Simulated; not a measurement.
# TbP, LDA +U with spin-orbit coupling: a self-consistent calculation at fixed positions

Program: an electronic-structure code (development build), plane waves with its own PAW datasets. The cell is a known structure type with other elements put in, at an estimated volume. It was generated, and needn't be a real material.

## Input

Lengths are in Å, energies in eV and positions fractional. Keys for the starting density, mixing and convergence are left out.

```yaml
crystal:
  lattice:
    - [0.0, 2.83011357, 2.83011357]
    - [2.83011357, 0.0, 2.83011357]
    - [2.83011357, 2.83011357, 0.0]
  atoms:
    - { symbol: Tb, position: [0.0, 0.0, 0.0] }
    - { symbol: P, position: [0.5, 0.5, 0.5] }
kpoints:
  mp_grid: { grid: [6, 6, 6], shift: [0.0, 0.0, 0.0] }
magnetization:
  noncollinear: true
  spin_orbit: true
scf:
  occupations: { method: gaussian, width: 0.0105 }
hamiltonian:
  pseudopotentials: { kind: paw_fr }
  xc: lda
  hubbard:
    projectors: all-electron-ortho-atomic
    sites: [{ species: Tb, l: f, u: 5.2, j: 0.41 }]
basis:
  ecutwfc: 420
```

## Result

- Free energy: -10469.2768 eV per cell, -5234.6384 eV per atom (its zero depends on the PAW datasets)
- Energy extrapolated to zero smearing: -10469.2768 eV per cell
- Valence electrons: 24
- k-points at the start of the run: 112 (the crystal's symmetry wasn't imposed)
- Spin: spinor wavefunctions, with every site's spin moment under 0.01 μB

Electrons near each atom are the smooth valence density's integral over a sphere (radii in Å: Tb 1.40, P 1.39). The spheres may overlap, only waves up to 11 Å⁻¹ are summed, and the values aren't ionic charges.

| Atom | Electrons |
|---|---|
| Tb 1 | 16.76 |
| P 2 | 4.61 |

Eigenvalues of the Hubbard occupation matrices (spin and orbital together):

- Tb 1 4f: 0.01 0.01 0.02 0.02 0.03 0.03 1.00 1.00 1.00 1.00 1.00 1.00 1.00 1.00

Long-wave Fourier components of the smooth valence density, as its integral over the cell times exp(-iG·r), in electrons:

| h k l | d, Å | Re | Im |
|---|---|---|---|
| 0 0 1 | 3.268 | 10.1 | 0.00 |
| 0 1 0 | 3.268 | 10.1 | 0.00 |
| 1 0 0 | 3.268 | 10.1 | 0.00 |
| 1 1 1 | 3.268 | 10.0 | 0.00 |
| 0 1 1 | 2.830 | 12.6 | 0.00 |
| 1 0 1 | 2.830 | 12.6 | 0.00 |
| 1 1 0 | 2.830 | 12.6 | 0.00 |
| 0 1 -1 | 2.001 | 7.88 | 0.00 |
| 1 0 -1 | 2.001 | 7.88 | 0.00 |
| 1 1 2 | 2.001 | 7.89 | 0.00 |
| 1 -1 0 | 2.001 | 7.88 | 0.00 |
| 1 2 1 | 2.001 | 7.89 | 0.00 |
| 2 1 1 | 2.001 | 7.89 | 0.00 |
| 0 1 2 | 1.707 | 6.03 | 0.00 |

A later search on this cell and these settings reached a lower state, so the state above isn't the ground state. An open f shell has many self-consistent states, and a run often ends in a higher one.
